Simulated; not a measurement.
# NdF3Rb, PBE: a self-consistent calculation at fixed positions

Program: an electronic-structure code (development build), plane waves with its own PAW datasets. The cell is a known structure type with other elements put in, at an estimated volume. It was generated, and needn't be a real material.

## Input

Lengths are in Å, energies in eV and positions fractional. Keys for the starting density, mixing and convergence are left out.

```yaml
crystal:
  lattice:
    - [5.08879145, 0.0, 0.0]
    - [0.0, 5.08879145, 0.0]
    - [0.0, 0.0, 5.08879145]
  atoms:
    - { symbol: Nd, position: [0.0, 0.0, 0.0], spin: 4.0 }
    - { symbol: F, position: [0.5, 0.0, 0.0] }
    - { symbol: F, position: [0.0, 0.5, 0.0] }
    - { symbol: F, position: [0.0, 0.0, 0.5] }
    - { symbol: Rb, position: [0.5, 0.5, 0.5] }
kpoints:
  mp_grid: { grid: [4, 4, 4], shift: [0.5, 0.5, 0.5] }
magnetization:
  spin_polarized: true
scf:
  occupations: { method: gaussian, width: 0.0474 }
hamiltonian:
  pseudopotentials: { kind: paw }
  xc: pbe
basis:
  ecutwfc: 420
```

## Result

- Free energy: -13030.8781 eV per cell, -2606.1756 eV per atom (its zero depends on the PAW datasets)
- Energy extrapolated to zero smearing: -13030.8738 eV per cell
- Valence electrons: 44
- k-points at the start of the run: 32 (the crystal's symmetry wasn't imposed)
- Spin: collinear
- Total spin moment of the cell: about 3.8 μB

Electrons near each atom are the smooth valence density's integral over a sphere (radii in Å: Nd 1.40, F 0.96, Rb 1.40). The spheres may overlap, only waves up to 11 Å⁻¹ are summed, and the values aren't ionic charges. The spin moments are the program's own, from other spheres that don't overlap.

| Atom | Electrons | Spin moment, μB |
|---|---|---|
| Nd 1 | 11.52 | 3.56 |
| F 2 | 6.66 | 0.00 |
| F 3 | 6.66 | 0.00 |
| F 4 | 6.66 | 0.00 |
| Rb 5 | 7.42 | 0.00 |

Long-wave Fourier components of the smooth valence density, as its integral over the cell times exp(-iG·r), in electrons:

| h k l | d, Å | Re | Im |
|---|---|---|---|
| 0 0 1 | 5.089 | 10.4 | 0.00 |
| 0 1 0 | 5.089 | 10.4 | 0.00 |
| 1 0 0 | 5.089 | 10.4 | 0.00 |
| 0 1 1 | 3.598 | 7.13 | 0.00 |
| 0 1 -1 | 3.598 | 7.14 | 0.00 |
| 1 0 1 | 3.598 | 7.13 | 0.00 |
| 1 0 -1 | 3.598 | 7.14 | 0.00 |
| 1 1 0 | 3.598 | 7.13 | 0.00 |
| 1 -1 0 | 3.598 | 7.14 | 0.00 |
| 1 1 1 | 2.938 | -13.9 | 0.00 |
| 1 1 -1 | 2.938 | -13.9 | 0.00 |
| 1 -1 1 | 2.938 | -13.9 | 0.00 |
| 1 -1 -1 | 2.938 | -13.9 | 0.00 |
| 0 0 2 | 2.544 | 23.7 | 0.00 |

This state isn't known to be the ground state. An open f shell has many self-consistent states, and a run often ends in a higher one.
